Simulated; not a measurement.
# Pr2Pt4, PBE: a self-consistent calculation at fixed positions

Program: an electronic-structure code (development build), plane waves with its own PAW datasets. The cell is strained, with displaced atoms. It was generated, and needn't be a real material.

## Input

Lengths are in Å, energies in eV and positions fractional. Keys for the starting density, mixing and convergence are left out.

```yaml
crystal:
  lattice:
    - [-0.017919, 3.89069, 3.919933]
    - [3.813192, 0.016226, 3.885787]
    - [3.794985, 3.838338, 0.034432]
  atoms:
    - { symbol: Pr, position: [0.00151, 0.991872, 0.995691] }
    - { symbol: Pr, position: [0.252158, 0.23627, 0.25716] }
    - { symbol: Pt, position: [0.632565, 0.639121, 0.622701] }
    - { symbol: Pt, position: [0.113795, 0.642316, 0.617774] }
    - { symbol: Pt, position: [0.645595, 0.618175, 0.120854] }
    - { symbol: Pt, position: [0.641371, 0.106287, 0.652303] }
kpoints:
  mp_grid: { grid: [4, 4, 4], shift: [0.0, 0.0, 0.5] }
magnetization:
  spin_polarized: false
scf:
  occupations: { method: fermi_dirac }
  lower_state_search: "off"
hamiltonian:
  pseudopotentials: { kind: paw }
  xc: pbe
basis:
  ecutwfc: 420
```

## Result

- Free energy: -63966.1544 eV per cell, -10661.0257 eV per atom (its zero depends on the PAW datasets)
- Energy extrapolated to zero smearing: -63965.7472 eV per cell
- Valence electrons: 98
- k-points at the start of the run: 32
- Spin: not polarised

Electrons near each atom are the smooth valence density's integral over a sphere (radii in Å: Pr 1.40, Pt 1.40). The spheres may overlap, only waves up to 11 Å⁻¹ are summed, and the values aren't ionic charges.

| Atom | Electrons |
|---|---|
| Pr 1 | 10.52 |
| Pr 2 | 10.50 |
| Pt 3 | 17.12 |
| Pt 4 | 17.13 |
| Pt 5 | 17.13 |
| Pt 6 | 17.16 |

Long-wave Fourier components of the smooth valence density, as its integral over the cell times exp(-iG·r), in electrons:

| h k l | d, Å | Re | Im |
|---|---|---|---|
| 1 0 0 | 4.487 | -7.99 | 14.8 |
| 1 1 1 | 4.459 | -12.6 | -9.93 |
| 0 1 0 | 4.435 | -8.00 | 14.6 |
| 0 0 1 | 4.407 | -10.3 | 12.9 |
| 1 1 0 | 3.885 | -2.59 | -0.08 |
| 1 0 1 | 3.856 | -4.13 | 0.93 |
| 0 1 1 | 3.813 | -1.98 | 0.29 |
| 2 1 1 | 2.761 | 9.35 | -3.16 |
| 1 -1 0 | 2.724 | 9.69 | -1.65 |
| 1 2 1 | 2.722 | 9.58 | 2.43 |
| 1 0 -1 | 2.721 | 9.53 | 1.35 |
| 0 1 -1 | 2.713 | 9.60 | -4.75 |
| 1 1 2 | 2.699 | 8.82 | -0.87 |
| 2 1 0 | 2.350 | 16.4 | 13.5 |

This state isn't known to be the ground state.
